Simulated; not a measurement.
# Ge2Cd2Tb4, PBE +U: a self-consistent calculation at fixed positions

Program: an electronic-structure code (development build), plane waves with its own PAW datasets. The cell is a known structure type with other elements put in, at an estimated volume. It was generated, and needn't be a real material.

## Input

Lengths are in Å, energies in eV and positions fractional. Keys for the starting density, mixing and convergence are left out.

```yaml
crystal:
  lattice:
    - [0.0, 6.23535416, 0.0]
    - [6.23535416, 0.0, 0.0]
    - [3.11767708, 3.11767708, -5.84904061]
  atoms:
    - { symbol: Ge, position: [0.5, 0.5, 0.0], spin: 0.0 }
    - { symbol: Ge, position: [0.25, 0.75, 0.5], spin: 0.0 }
    - { symbol: Cd, position: [0.0, 0.0, 0.0], spin: 0.0 }
    - { symbol: Cd, position: [0.75, 0.25, 0.5], spin: 0.0 }
    - { symbol: Tb, position: [0.375, 0.4089, 0.75], spin: 6.0 }
    - { symbol: Tb, position: [0.5911, 0.125, 0.25], spin: 6.0 }
    - { symbol: Tb, position: [0.875, 0.8411, 0.75], spin: 6.0 }
    - { symbol: Tb, position: [0.1589, 0.625, 0.25], spin: 6.0 }
kpoints:
  mp_grid: { grid: [3, 3, 3], shift: [0.0, 0.0, 0.5] }
magnetization:
  spin_polarized: true
scf:
  occupations: { method: fermi_dirac, width: 0.0627 }
hamiltonian:
  pseudopotentials: { kind: paw }
  xc: pbe
  hubbard:
    projectors: all-electron-ortho-atomic
    sites: [{ species: Tb, l: f, u_eff: 2.22 }]
basis:
  ecutwfc: 420
```

## Result

- Free energy: -64867.5590 eV per cell, -8108.4449 eV per atom (its zero depends on the PAW datasets)
- Energy extrapolated to zero smearing: -64867.5097 eV per cell
- Valence electrons: 144
- k-points at the start of the run: 6
- Spin: collinear
- Total spin moment of the cell: about 25.6 μB

Electrons near each atom are the smooth valence density's integral over a sphere (radii in Å: Ge 1.40, Cd 1.40, Tb 1.40). The spheres may overlap, only waves up to 11 Å⁻¹ are summed, and the values aren't ionic charges. The spin moments are the program's own, from other spheres that don't overlap.

| Atom | Electrons | Spin moment, μB |
|---|---|---|
| Ge 1 | 13.52 | 0.00 |
| Ge 2 | 13.52 | 0.00 |
| Cd 3 | 19.01 | 0.06 |
| Cd 4 | 19.01 | 0.06 |
| Tb 5 | 16.95 | 5.99 |
| Tb 6 | 16.95 | 5.99 |
| Tb 7 | 16.95 | 5.99 |
| Tb 8 | 16.95 | 5.99 |

Long-wave Fourier components of the smooth valence density, as its integral over the cell times exp(-iG·r), in electrons:

| h k l | d, Å | Re | Im |
|---|---|---|---|
| 0 1 0 | 5.503 | 0.29 | -0.29 |
| 0 1 1 | 5.503 | 0.29 | 0.29 |
| 1 0 0 | 5.503 | 0.29 | 0.29 |
| 1 0 1 | 5.503 | 0.29 | -0.29 |
| 1 1 0 | 3.521 | 51.0 | 50.0 |
| 1 1 2 | 3.521 | 51.0 | -50.0 |
| 1 -1 1 | 3.521 | 51.0 | 50.0 |
| 1 -1 -1 | 3.521 | 51.0 | -50.0 |
| 0 1 2 | 3.306 | 7.59 | -7.59 |
| 0 1 -1 | 3.306 | 7.59 | 7.59 |
| 1 0 2 | 3.306 | 7.59 | 7.59 |
| 1 0 -1 | 3.306 | 7.59 | -7.59 |
| 0 2 1 | 3.118 | 2.23 | 0.00 |
| 2 0 1 | 3.118 | 2.23 | 0.00 |

This state isn't known to be the ground state. An open f shell has many self-consistent states, and a run often ends in a higher one.
